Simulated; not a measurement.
# Se4Cu2O10, revPBE: a self-consistent calculation at fixed positions

Program: an electronic-structure code (development build), plane waves with its own PAW datasets. The cell matches entry 2211417 of the Crystallography Open Database, at 1.009 times its volume per atom.

## Input

Lengths are in Å, energies in eV and positions fractional. Keys for the starting density, mixing and convergence are left out.

```yaml
crystal:
  lattice:
    - [6.21183502, 2.44217806, 0.0]
    - [6.21183502, -2.44217806, 0.0]
    - [2.99652876, 0.0, -7.43423292]
  atoms:
    - { symbol: Se, position: [0.2044, 0.0754, 0.17017] }
    - { symbol: Se, position: [0.9246, 0.7956, 0.32983] }
    - { symbol: Se, position: [0.7956, 0.9246, 0.82983] }
    - { symbol: Se, position: [0.0754, 0.2044, 0.67017] }
    - { symbol: Cu, position: [0.5, 0.5, 0.5] }
    - { symbol: Cu, position: [0.5, 0.5, 0.0] }
    - { symbol: O, position: [0.882, 0.118, 0.25] }
    - { symbol: O, position: [0.118, 0.882, 0.75] }
    - { symbol: O, position: [0.4009, 0.8503, 0.3407] }
    - { symbol: O, position: [0.1497, 0.5991, 0.1593] }
    - { symbol: O, position: [0.5991, 0.1497, 0.6593] }
    - { symbol: O, position: [0.8503, 0.4009, 0.8407] }
    - { symbol: O, position: [0.3987, 0.8537, 0.0126] }
    - { symbol: O, position: [0.1463, 0.6013, 0.4874] }
    - { symbol: O, position: [0.6013, 0.1463, 0.9874] }
    - { symbol: O, position: [0.8537, 0.3987, 0.5126] }
kpoints:
  mp_grid: { grid: [4, 4, 3], shift: [0.0, 0.0, 0.0] }
magnetization:
  spin_polarized: false
scf:
  occupations: { method: fermi_dirac }
  lower_state_search: "off"
hamiltonian:
  pseudopotentials: { kind: paw }
  xc: revpbe
basis:
  ecutwfc: 420
```

## Result

- Free energy: -40824.3810 eV per cell, -2551.5238 eV per atom (its zero depends on the PAW datasets)
- Energy extrapolated to zero smearing: -40824.3093 eV per cell
- Valence electrons: 162
- k-points at the start of the run: 17
- Spin: not polarised

Electrons near each atom are the smooth valence density's integral over a sphere (radii in Å: Se 1.40, Cu 1.40, O 0.95). The spheres may overlap, only waves up to 11 Å⁻¹ are summed, and the values aren't ionic charges.

| Atom | Electrons |
|---|---|
| Se 1 | 16.55 |
| Se 2 | 16.55 |
| Se 3 | 16.55 |
| Se 4 | 16.55 |
| Cu 5 | 18.89 |
| Cu 6 | 18.89 |
| O 7 | 5.73 |
| O 8 | 5.73 |
| O 9 | 5.79 |
| O 10 | 5.79 |
| O 11 | 5.79 |
| O 12 | 5.79 |
| O 13 | 5.78 |
| O 14 | 5.78 |
| O 15 | 5.78 |
| O 16 | 5.78 |

Long-wave Fourier components of the smooth valence density, as its integral over the cell times exp(-iG·r), in electrons:

| h k l | d, Å | Re | Im |
|---|---|---|---|
| 1 1 0 | 5.761 | 34.8 | 0.00 |
| 0 1 0 | 4.497 | 0.45 | 0.00 |
| 1 0 0 | 4.497 | 0.45 | 0.00 |
| 0 1 1 | 4.123 | 31.1 | 0.00 |
| 1 0 1 | 4.123 | -31.1 | 0.00 |
| 1 1 2 | 3.846 | 1.53 | 0.00 |
| 0 0 2 | 3.717 | 7.32 | 0.00 |
| 0 1 -1 | 3.621 | -3.10 | 0.00 |
| 1 0 -1 | 3.621 | 3.10 | 0.00 |
| 1 2 1 | 3.137 | -21.6 | 0.00 |
| 2 1 1 | 3.137 | 21.6 | 0.00 |
| 0 1 2 | 3.095 | -77.7 | 0.00 |
| 1 0 2 | 3.095 | -77.7 | 0.00 |
| 2 1 0 | 3.019 | -53.0 | 0.00 |

This state isn't known to be the ground state.
